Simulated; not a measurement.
# HoNi5, PBE with spin-orbit coupling: a self-consistent calculation at fixed positions

Program: an electronic-structure code (development build), plane waves with its own PAW datasets. The cell is a known structure type with other elements put in, at an estimated volume. It was generated, and needn't be a real material.

## Input

Lengths are in Å, energies in eV and positions fractional. Keys for the starting density, mixing and convergence are left out.

```yaml
crystal:
  lattice:
    - [4.89423285, 0.0, 0.0]
    - [-2.44711643, 4.23853313, 0.0]
    - [0.0, 0.0, 4.01845447]
  atoms:
    - { symbol: Ho, position: [0.0, 0.0, 0.0], spin: 4, spin_axis: [1.0, 0.0, 0.0] }
    - { symbol: Ni, position: [0.5, 0.0, 0.5], spin: 2, spin_axis: [1.0, 0.0, 0.0] }
    - { symbol: Ni, position: [0.5, 0.5, 0.5], spin: 2, spin_axis: [1.0, 0.0, 0.0] }
    - { symbol: Ni, position: [0.0, 0.5, 0.5], spin: 2, spin_axis: [1.0, 0.0, 0.0] }
    - { symbol: Ni, position: [0.3333, 0.6667, 0.0], spin: 2, spin_axis: [1.0, 0.0, 0.0] }
    - { symbol: Ni, position: [0.6666, 0.3333, 0.0], spin: 2, spin_axis: [1.0, 0.0, 0.0] }
kpoints:
  mp_grid: { grid: [4, 4, 5], shift: [0.0, 0.0, 0.0] }
magnetization:
  noncollinear: true
  spin_orbit: true
scf:
  occupations: { method: cold, width: 0.0366 }
hamiltonian:
  pseudopotentials: { kind: paw_fr }
  xc: pbe
basis:
  ecutwfc: 420
```

## Result

- Free energy: -40534.2560 eV per cell, -6755.7093 eV per atom (its zero depends on the PAW datasets)
- Energy extrapolated to zero smearing: -40534.2560 eV per cell
- Valence electrons: 111
- k-points at the start of the run: 27
- Spin: spinor wavefunctions
- Total spin moment of the cell: about (5.5, 0.0, 0.0) μB

Electrons near each atom are the smooth valence density's integral over a sphere (radii in Å: Ho 1.40, Ni 1.38). The spheres may overlap, only waves up to 11 Å⁻¹ are summed, and the values aren't ionic charges. The spin moments are the program's own, under a smooth weight round each atom that overlaps its neighbours', so an atom can show some of a neighbour's spin and they needn't add up to the total.

| Atom | Electrons | Spin moment (x, y, z), μB |
|---|---|---|
| Ho 1 | 18.87 | 3.40, 0.00, 0.00 |
| Ni 2 | 17.87 | 0.45, 0.00, 0.00 |
| Ni 3 | 17.87 | 0.45, 0.00, 0.00 |
| Ni 4 | 17.87 | 0.45, 0.00, 0.00 |
| Ni 5 | 17.87 | 0.36, 0.00, 0.00 |
| Ni 6 | 17.87 | 0.36, 0.00, 0.00 |

Long-wave Fourier components of the smooth valence density, as its integral over the cell times exp(-iG·r), in electrons:

| h k l | d, Å | Re | Im |
|---|---|---|---|
| 0 1 0 | 4.239 | -14.7 | 0.00 |
| 1 -1 0 | 4.239 | -14.7 | 0.00 |
| 1 0 0 | 4.239 | -14.7 | 0.00 |
| 0 0 1 | 4.019 | 0.74 | 0.00 |
| 0 1 1 | 2.916 | 13.2 | 0.00 |
| 0 1 -1 | 2.916 | 13.2 | 0.00 |
| 1 0 1 | 2.916 | 13.2 | 0.00 |
| 1 0 -1 | 2.916 | 13.2 | 0.00 |
| 1 -1 1 | 2.916 | 13.2 | 0.00 |
| 1 -1 -1 | 2.916 | 13.2 | 0.00 |
| 1 1 0 | 2.447 | 23.5 | 0.01 |
| 1 -2 0 | 2.447 | 23.5 | 0.01 |
| 2 -1 0 | 2.447 | 23.5 | 0.02 |
| 0 2 0 | 2.119 | 31.7 | 0.00 |

This state isn't known to be the ground state. An open f shell has many self-consistent states, and a run often ends in a higher one.
